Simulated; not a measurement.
# Ba2Cr2S4, a composed functional: a self-consistent calculation at fixed positions

Program: an electronic-structure code (development build), plane waves with its own PAW datasets. The cell is strained, with displaced atoms. It was generated, and needn't be a real material.

## Input

Lengths are in Å, energies in eV and positions fractional. Keys for the starting density, mixing and convergence are left out.

```yaml
crystal:
  lattice:
    - [4.343213, -0.014713, 0.003279]
    - [-0.016556, 4.865098, -0.002647]
    - [0.007267, -0.005213, 9.591805]
  atoms:
    - { symbol: Ba, position: [0.258857, 0.759654, 0.317512] }
    - { symbol: Ba, position: [0.735415, 0.274529, 0.688293] }
    - { symbol: Cr, position: [0.754261, 0.239232, 0.073878] }
    - { symbol: Cr, position: [0.247982, 0.695622, 0.916835] }
    - { symbol: S, position: [0.731323, 0.788282, 0.043967] }
    - { symbol: S, position: [0.235259, 0.278904, 0.932258] }
    - { symbol: S, position: [0.756544, 0.284772, 0.351724] }
    - { symbol: S, position: [0.275326, 0.764976, 0.652947] }
kpoints:
  mp_grid: { grid: [4, 4, 2], shift: [0.0, 0.0, 0.5] }
magnetization:
  spin_polarized: false
scf:
  occupations: { method: fermi_dirac, width: 0.0274 }
  lower_state_search: "off"
hamiltonian:
  pseudopotentials: { kind: paw }
  xc:
    exchange: { pbe: { weight: 1.0, kappa: 0.743, mu: 0.2357 } }
    correlation: lda
basis:
  ecutwfc: 420
```

## Result

- Free energy: -22563.5151 eV per cell, -2820.4394 eV per atom (its zero depends on the PAW datasets)
- Energy extrapolated to zero smearing: -22563.5004 eV per cell
- Valence electrons: 72
- k-points at the start of the run: 16
- Spin: not polarised

Electrons near each atom are the smooth valence density's integral over a sphere (radii in Å: Ba 1.40, Cr 1.40, S 1.32). The spheres may overlap, only waves up to 11 Å⁻¹ are summed, and the values aren't ionic charges.

| Atom | Electrons |
|---|---|
| Ba 1 | 7.35 |
| Ba 2 | 7.37 |
| Cr 3 | 13.21 |
| Cr 4 | 13.49 |
| S 5 | 5.50 |
| S 6 | 5.65 |
| S 7 | 5.33 |
| S 8 | 5.35 |

Long-wave Fourier components of the smooth valence density, as its integral over the cell times exp(-iG·r), in electrons:

| h k l | d, Å | Re | Im |
|---|---|---|---|
| 0 0 1 | 9.592 | 20.4 | 1.68 |
| 0 1 0 | 4.865 | -4.06 | -0.58 |
| 0 0 2 | 4.796 | 8.14 | 2.16 |
| 1 0 0 | 4.343 | -1.00 | 0.05 |
| 0 1 -1 | 4.341 | 2.28 | 2.05 |
| 0 1 1 | 4.337 | -5.92 | -3.75 |
| 1 0 1 | 3.959 | 10.7 | -0.08 |
| 1 0 -1 | 3.954 | -9.03 | 1.17 |
| 0 1 -2 | 3.417 | 11.5 | 4.10 |
| 0 1 2 | 3.413 | -12.8 | -5.50 |
| 1 -1 0 | 3.251 | -27.3 | 4.86 |
| 1 1 0 | 3.229 | 26.7 | 2.29 |
| 1 0 2 | 3.222 | 20.7 | 2.42 |
| 1 0 -2 | 3.217 | -19.4 | 0.55 |

This state isn't known to be the ground state.
